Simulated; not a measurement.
# K3AlF6, a composed functional: a self-consistent calculation at fixed positions

Program: an electronic-structure code (development build), plane waves with its own PAW datasets. The cell is a known structure type with other elements put in, then strained and with its atoms displaced. It was generated, and needn't be a real material.

## Input

Lengths are in Å, energies in eV and positions fractional. Keys for the starting density, mixing and convergence are left out.

```yaml
crystal:
  lattice:
    - [-0.117082, 4.262632, 4.158058]
    - [4.205039, -0.123049, 4.164025]
    - [4.198435, 4.261995, -0.116445]
  atoms:
    - { symbol: K, position: [0.247608, 0.223704, 0.263907] }
    - { symbol: K, position: [0.746153, 0.735053, 0.763667] }
    - { symbol: K, position: [0.495796, 0.479755, 0.517876] }
    - { symbol: Al, position: [0.981557, 0.993368, 0.031456] }
    - { symbol: F, position: [0.80749, 0.191939, 0.216333] }
    - { symbol: F, position: [0.212908, 0.753442, 0.228719] }
    - { symbol: F, position: [0.198592, 0.775895, 0.770376] }
    - { symbol: F, position: [0.775346, 0.234308, 0.795618] }
    - { symbol: F, position: [0.204472, 0.217763, 0.803878] }
    - { symbol: F, position: [0.807839, 0.747728, 0.178505] }
kpoints:
  mp_grid: { grid: [2, 2, 2], shift: [0, 0, 0] }
magnetization:
  spin_polarized: false
scf:
  occupations: { method: cold, width: 0.1236 }
hamiltonian:
  pseudopotentials: { kind: paw }
  xc:
    exchange: pbe
    correlation: pbe
    exx: { coeff: 0.423, omega: 0.189 }
basis:
  ecutwfc: 420
```

## Result

The hybrid ran on the mesh above. Its free energy and density were then corrected to a 4×4×4 mesh, by adding the change that a PBE run showed between the two meshes.

- Free energy: -10019.1661 eV per cell, -1001.9166 eV per atom (its zero depends on the PAW datasets)
- Valence electrons: 72
- k-points at the start of the run: 8
- Spin: not polarised

Electrons near each atom are the smooth valence density's integral over a sphere (radii in Å: K 1.40, Al 1.40, F 0.96). The spheres may overlap, only waves up to 11 Å⁻¹ are summed, and the values aren't ionic charges.

| Atom | Electrons |
|---|---|
| K 1 | 7.79 |
| K 2 | 7.80 |
| K 3 | 7.99 |
| Al 4 | 4.42 |
| F 5 | 6.87 |
| F 6 | 6.80 |
| F 7 | 6.78 |
| F 8 | 6.80 |
| F 9 | 6.81 |
| F 10 | 6.82 |

Long-wave Fourier components of the smooth valence density, as the integral over the cell of the density times exp(-iG·r), in electrons:

| h k l | d, Å | Re | Im |
|---|---|---|---|
| 0 1 0 | 4.976 | 0.31 | -0.22 |
| 0 0 1 | 4.970 | 4.38 | 0.80 |
| 1 0 0 | 4.969 | 5.49 | -0.26 |
| 1 1 1 | 4.790 | -0.10 | -0.12 |
| 1 0 1 | 4.321 | 8.28 | 1.20 |
| 0 1 1 | 4.258 | 7.86 | -0.76 |
| 1 1 0 | 4.217 | 8.38 | 0.41 |
| 1 -1 0 | 3.078 | 6.56 | -2.11 |
| 0 1 -1 | 3.063 | 5.92 | 2.41 |
| 1 0 -1 | 3.037 | 8.57 | 4.60 |
| 1 1 2 | 2.989 | 5.65 | 0.12 |
| 2 1 1 | 2.975 | 6.19 | 1.07 |
| 1 2 1 | 2.957 | 4.84 | -1.75 |
| 1 -1 1 | 2.633 | -3.16 | 0.88 |

This state isn't known to be the ground state.
